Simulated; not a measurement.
# P2Mn2Se6, PBE with spin-orbit coupling: a self-consistent calculation at fixed positions

Program: an electronic-structure code (development build), plane waves with its own PAW datasets. The cell is a known structure type with other elements put in, at an estimated volume. It was generated, and needn't be a real material.

## Input

Lengths are in Å, energies in eV and positions fractional. Keys for the starting density, mixing and convergence are left out.

```yaml
crystal:
  lattice:
    - [6.217901, 0.0, 0.0]
    - [-3.108951, 5.384861, 0.0]
    - [-3.108951, 1.794954, 6.550383]
  atoms:
    - { symbol: P, position: [0.5569, 0.4431, 0.6707] }
    - { symbol: Mn, position: [0.8313, 0.1687, 0.4939] }
    - { symbol: Mn, position: [0.1658, 0.8342, 0.4974] }
    - { symbol: Se, position: [0.5697, 0.0582, 0.7438] }
    - { symbol: Se, position: [0.9418, 0.7677, 0.7438] }
    - { symbol: Se, position: [0.2323, 0.4303, 0.7438] }
    - { symbol: P, position: [0.4437, 0.5563, 0.3311] }
    - { symbol: Se, position: [0.4115, 0.917, 0.24] }
    - { symbol: Se, position: [0.083, 0.2545, 0.24] }
    - { symbol: Se, position: [0.7455, 0.5885, 0.24] }
kpoints:
  mp_grid: { grid: [4, 4, 3], shift: [0.5, 0.5, 0.5] }
magnetization:
  noncollinear: true
  spin_orbit: true
scf:
  occupations: { method: cold, width: 0.129 }
hamiltonian:
  pseudopotentials: { kind: paw_fr }
  xc: pbe
basis:
  ecutwfc: 420
```

## Result

- Free energy: -42124.4680 eV per cell, -4212.4468 eV per atom (its zero depends on the PAW datasets)
- Energy extrapolated to zero smearing: -42124.4541 eV per cell
- Valence electrons: 136
- k-points at the start of the run: 24
- Spin: spinor wavefunctions, with every site's spin moment under 0.01 μB

Electrons near each atom are the smooth valence density's integral over a sphere (radii in Å: P 1.39, Mn 1.40, Se 1.40). The spheres may overlap, only waves up to 11 Å⁻¹ are summed, and the values aren't ionic charges.

| Atom | Electrons |
|---|---|
| P 1 | 4.92 |
| Mn 2 | 14.23 |
| Mn 3 | 14.36 |
| Se 4 | 15.03 |
| Se 5 | 15.03 |
| Se 6 | 15.03 |
| P 7 | 5.33 |
| Se 8 | 15.12 |
| Se 9 | 15.12 |
| Se 10 | 15.12 |

Long-wave Fourier components of the smooth valence density, as its integral over the cell times exp(-iG·r), in electrons:

| h k l | d, Å | Re | Im |
|---|---|---|---|
| 0 0 1 | 6.550 | -30.2 | -0.69 |
| 0 1 0 | 5.193 | 8.34 | 3.17 |
| 1 0 0 | 5.193 | 8.34 | -3.17 |
| 1 -1 -1 | 5.193 | 8.34 | 3.17 |
| 0 1 1 | 4.722 | -10.6 | 1.68 |
| 1 0 -1 | 4.722 | -10.6 | -1.68 |
| 1 -1 0 | 4.722 | -10.6 | 1.68 |
| 0 1 -1 | 3.629 | -8.30 | -1.51 |
| 1 0 1 | 3.629 | -8.30 | 1.51 |
| 1 -1 -2 | 3.629 | -8.30 | -1.51 |
| 0 0 2 | 3.275 | -48.3 | -5.79 |
| 0 1 2 | 3.175 | 10.6 | -2.27 |
| 1 0 -2 | 3.175 | 10.6 | 2.27 |
| 1 -1 1 | 3.175 | 10.6 | -2.27 |

A later search on this cell and these settings reached a state 258 meV per atom lower, so the state above isn't the ground state.
